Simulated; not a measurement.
# Lu2Sr2Cu2S6, r2SCAN: a self-consistent calculation at fixed positions

Program: an electronic-structure code (development build), plane waves with its own PAW datasets. The cell is disordered. It was generated, and needn't be a real material.

## Input

Lengths are in Å, energies in eV and positions fractional. Keys for the starting density, mixing and convergence are left out.

```yaml
crystal:
  lattice:
    - [7.150045, 0.318951, 0.6483]
    - [1.983093, 5.468912, -0.977202]
    - [0.160237, -0.514284, 7.050184]
  atoms:
    - { symbol: Lu, position: [0.909102, 0.01524, 0.497334] }
    - { symbol: Lu, position: [0.539492, 0.03603, 0.841656] }
    - { symbol: Sr, position: [0.626079, 0.563726, 0.065151] }
    - { symbol: Sr, position: [0.035012, 0.412908, 0.301715] }
    - { symbol: Cu, position: [0.111096, 0.302003, 0.750817] }
    - { symbol: Cu, position: [0.526015, 0.307848, 0.37186] }
    - { symbol: S, position: [0.354205, 0.00991, 0.38359] }
    - { symbol: S, position: [0.957723, 0.057974, 0.007105] }
    - { symbol: S, position: [0.187929, 0.702738, 0.101688] }
    - { symbol: S, position: [0.298208, 0.755152, 0.565984] }
    - { symbol: S, position: [0.665932, 0.525192, 0.640529] }
    - { symbol: S, position: [0.362058, 0.508077, 0.775261] }
kpoints:
  mp_grid: { grid: [3, 4, 3], shift: [0.5, 0.0, 0.0] }
magnetization:
  spin_polarized: false
scf:
  occupations: { method: gaussian, width: 0.0143 }
  lower_state_search: "off"
hamiltonian:
  pseudopotentials: { kind: paw }
  xc: r2scan
basis:
  ecutwfc: 500
```

## Result

- Free energy: -55297.1588 eV per cell, -4608.0966 eV per atom (its zero depends on the PAW datasets)
- Energy extrapolated to zero smearing: -55297.1586 eV per cell
- Valence electrons: 144
- k-points at the start of the run: 19
- Spin: not polarised

Electrons near each atom are the smooth valence density's integral over a sphere (radii in Å: Lu 1.40, Sr 1.40, Cu 1.40, S 1.32). The spheres may overlap, only waves up to 11 Å⁻¹ are summed, and the values aren't ionic charges.

| Atom | Electrons |
|---|---|
| Lu 1 | 22.79 |
| Lu 2 | 22.73 |
| Sr 3 | 8.12 |
| Sr 4 | 8.12 |
| Cu 5 | 18.22 |
| Cu 6 | 18.36 |
| S 7 | 5.37 |
| S 8 | 5.22 |
| S 9 | 5.36 |
| S 10 | 5.44 |
| S 11 | 5.45 |
| S 12 | 5.52 |

Long-wave Fourier components of the smooth valence density, as the integral over the cell of the density times exp(-iG·r), in electrons:

| h k l | d, Å | Re | Im |
|---|---|---|---|
| 0 0 1 | 6.737 | -19.4 | 16.9 |
| 1 0 0 | 6.554 | -8.14 | 1.49 |
| 1 0 1 | 5.283 | -7.87 | -5.63 |
| 0 1 0 | 5.273 | 16.3 | -32.4 |
| 1 1 0 | 5.254 | 4.10 | 13.0 |
| 0 1 -1 | 4.883 | -13.9 | -2.45 |
| 1 1 -1 | 4.398 | -31.7 | 14.6 |
| 1 0 -1 | 4.271 | -19.7 | -4.03 |
| 1 1 1 | 3.928 | -17.1 | -36.2 |
| 0 1 1 | 3.675 | -1.30 | 23.6 |
| 1 -1 1 | 3.563 | -43.4 | -3.83 |
| 1 -1 0 | 3.487 | 4.24 | 12.7 |
| 2 1 0 | 3.470 | 0.69 | -2.45 |
| 0 0 2 | 3.368 | -2.99 | 27.2 |

This state isn't known to be the ground state.
